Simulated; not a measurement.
# BrBi2O4Yb, PBE: a self-consistent calculation at fixed positions

Program: an electronic-structure code (development build), plane waves with its own PAW datasets. The cell is a slab in vacuum. It was generated, and needn't be a real material.

## Input

Lengths are in Å, energies in eV and positions fractional. Keys for the starting density, mixing and convergence are left out.

```yaml
crystal:
  lattice:
    - [3.83562, 0.0, 0.0]
    - [0.030783, -3.871526, 0.0]
    - [0.0, 0.0, 17.610661]
  atoms:
    - { symbol: Br, position: [0.993392, 0.951956, 0.354846] }
    - { symbol: Bi, position: [0.527736, 0.487973, 0.474436] }
    - { symbol: Bi, position: [0.402302, 0.561546, 0.229973] }
    - { symbol: O, position: [0.519573, 0.035247, 0.01626] }
    - { symbol: O, position: [0.025594, 0.518058, 0.049779] }
    - { symbol: O, position: [0.426013, 0.956365, 0.169894] }
    - { symbol: O, position: [0.948767, 0.428115, 0.177692] }
    - { symbol: Yb, position: [0.950488, 0.000205, 0.104525] }
kpoints:
  mp_grid: { grid: [5, 5, 1], shift: [0.0, 0.0, 0.0] }
magnetization:
  spin_polarized: false
scf:
  occupations: { method: fermi_dirac }
  lower_state_search: "off"
hamiltonian:
  pseudopotentials: { kind: paw }
  xc: pbe
basis:
  ecutwfc: 420
```

## Result

- Free energy: -43635.5234 eV per cell, -5454.4404 eV per atom (its zero depends on the PAW datasets)
- Energy extrapolated to zero smearing: -43635.3300 eV per cell
- Valence electrons: 85
- k-points at the start of the run: 13
- Spin: not polarised

Electrons near each atom are the smooth valence density's integral over a sphere (radii in Å: Br 1.40, Bi 1.40, O 0.95, Yb 1.40). The spheres may overlap, only waves up to 11 Å⁻¹ are summed, and the values aren't ionic charges.

| Atom | Electrons |
|---|---|
| Br 1 | 6.02 |
| Bi 2 | 12.55 |
| Bi 3 | 13.20 |
| O 4 | 5.26 |
| O 5 | 5.41 |
| O 6 | 5.86 |
| O 7 | 5.75 |
| Yb 8 | 22.34 |

Long-wave Fourier components of the smooth valence density, as its integral over the cell times exp(-iG·r), in electrons:

| h k l | d, Å | Re | Im |
|---|---|---|---|
| 0 0 1 | 17.611 | 19.1 | -49.6 |
| 0 0 2 | 8.805 | 7.71 | -28.7 |
| 0 0 3 | 5.870 | -20.9 | -20.6 |
| 0 0 4 | 4.403 | -0.23 | 2.61 |
| 0 1 0 | 3.872 | 3.93 | 2.75 |
| 1 0 0 | 3.836 | 4.50 | 1.07 |
| 0 1 1 | 3.781 | 24.6 | -3.46 |
| 0 1 -1 | 3.781 | 17.3 | 2.59 |
| 1 0 1 | 3.748 | 17.0 | -4.39 |
| 1 0 -1 | 3.748 | 21.7 | 7.36 |
| 0 1 2 | 3.544 | 3.66 | -17.5 |
| 0 1 -2 | 3.544 | 4.56 | 9.19 |
| 0 0 5 | 3.522 | -7.41 | -7.78 |
| 1 0 2 | 3.516 | 3.22 | -7.61 |

This state isn't known to be the ground state.
